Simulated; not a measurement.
# Cu2F3, PBE with spin-orbit coupling: a self-consistent calculation at fixed positions

Program: an electronic-structure code (development build), plane waves with its own PAW datasets. The cell is a crystal's, with a point defect. It was generated, and needn't be a real material.

## Input

Lengths are in Å, energies in eV and positions fractional. Keys for the starting density, mixing and convergence are left out.

```yaml
crystal:
  lattice:
    - [3.329744, 0.034361, -0.022793]
    - [0.047445, 4.648577, -0.015914]
    - [0.510303, -0.010397, 4.566025]
  atoms:
    - { symbol: Cu, position: [0.963823, 0.997595, 0.001032], spin: 1, spin_axis: [0.99992, 0.01032, -0.00684] }
    - { symbol: Cu, position: [0.51127, 0.499493, 0.504827], spin: 1, spin_axis: [0.99992, 0.01032, -0.00684] }
    - { symbol: F, position: [0.529732, 0.800838, 0.209009] }
    - { symbol: F, position: [0.041334, 0.703325, 0.705934] }
    - { symbol: F, position: [0.454083, 0.198035, 0.796588] }
kpoints:
  mp_grid: { grid: [5, 4, 4], shift: [0.5, 0.5, 0.0] }
magnetization:
  noncollinear: true
  spin_orbit: true
scf:
  occupations: { method: fermi_dirac }
hamiltonian:
  pseudopotentials: { kind: paw_fr }
  xc: pbe
basis:
  ecutwfc: 420
```

## Result

- Free energy: -15673.8414 eV per cell, -3134.7683 eV per atom (its zero depends on the PAW datasets)
- Energy extrapolated to zero smearing: -15673.8003 eV per cell
- Valence electrons: 59
- k-points at the start of the run: 80
- Spin: spinor wavefunctions
- Total spin moment of the cell: about (0.5, 0.5, -0.7) μB

Electrons near each atom are the smooth valence density's integral over a sphere (radii in Å: Cu 1.40, F 0.96). The spheres may overlap, only waves up to 11 Å⁻¹ are summed, and the values aren't ionic charges. The spin moments are the program's own, under a smooth weight round each atom that overlaps its neighbours', so an atom can show some of a neighbour's spin and they needn't add up to the total.

| Atom | Electrons | Spin moment (x, y, z), μB |
|---|---|---|
| Cu 1 | 18.56 | 0.22, 0.21, -0.29 |
| Cu 2 | 18.51 | 0.17, 0.18, -0.24 |
| F 3 | 6.69 | 0.05, 0.05, -0.07 |
| F 4 | 6.71 | 0.05, 0.05, -0.07 |
| F 5 | 6.69 | 0.04, 0.04, -0.06 |

Long-wave Fourier components of the smooth valence density, as its integral over the cell times exp(-iG·r), in electrons:

| h k l | d, Å | Re | Im |
|---|---|---|---|
| 0 1 0 | 4.648 | 2.18 | 6.36 |
| 0 0 1 | 4.569 | 1.70 | 6.49 |
| 1 0 0 | 3.311 | -5.95 | 2.41 |
| 0 1 -1 | 3.269 | 26.2 | 0.73 |
| 0 1 1 | 3.248 | 36.4 | -3.53 |
| 1 0 1 | 2.825 | 27.3 | 6.97 |
| 1 1 0 | 2.724 | 21.6 | 7.31 |
| 1 -1 0 | 2.670 | 23.5 | -2.54 |
| 1 0 -1 | 2.557 | 19.1 | -2.04 |
| 1 1 1 | 2.429 | -13.9 | 2.50 |
| 1 -1 1 | 2.399 | 13.1 | 2.97 |
| 0 2 0 | 2.324 | 14.3 | -2.11 |
| 0 0 2 | 2.285 | 13.6 | -3.03 |
| 1 1 -1 | 2.260 | 10.0 | 2.91 |

This state isn't known to be the ground state.
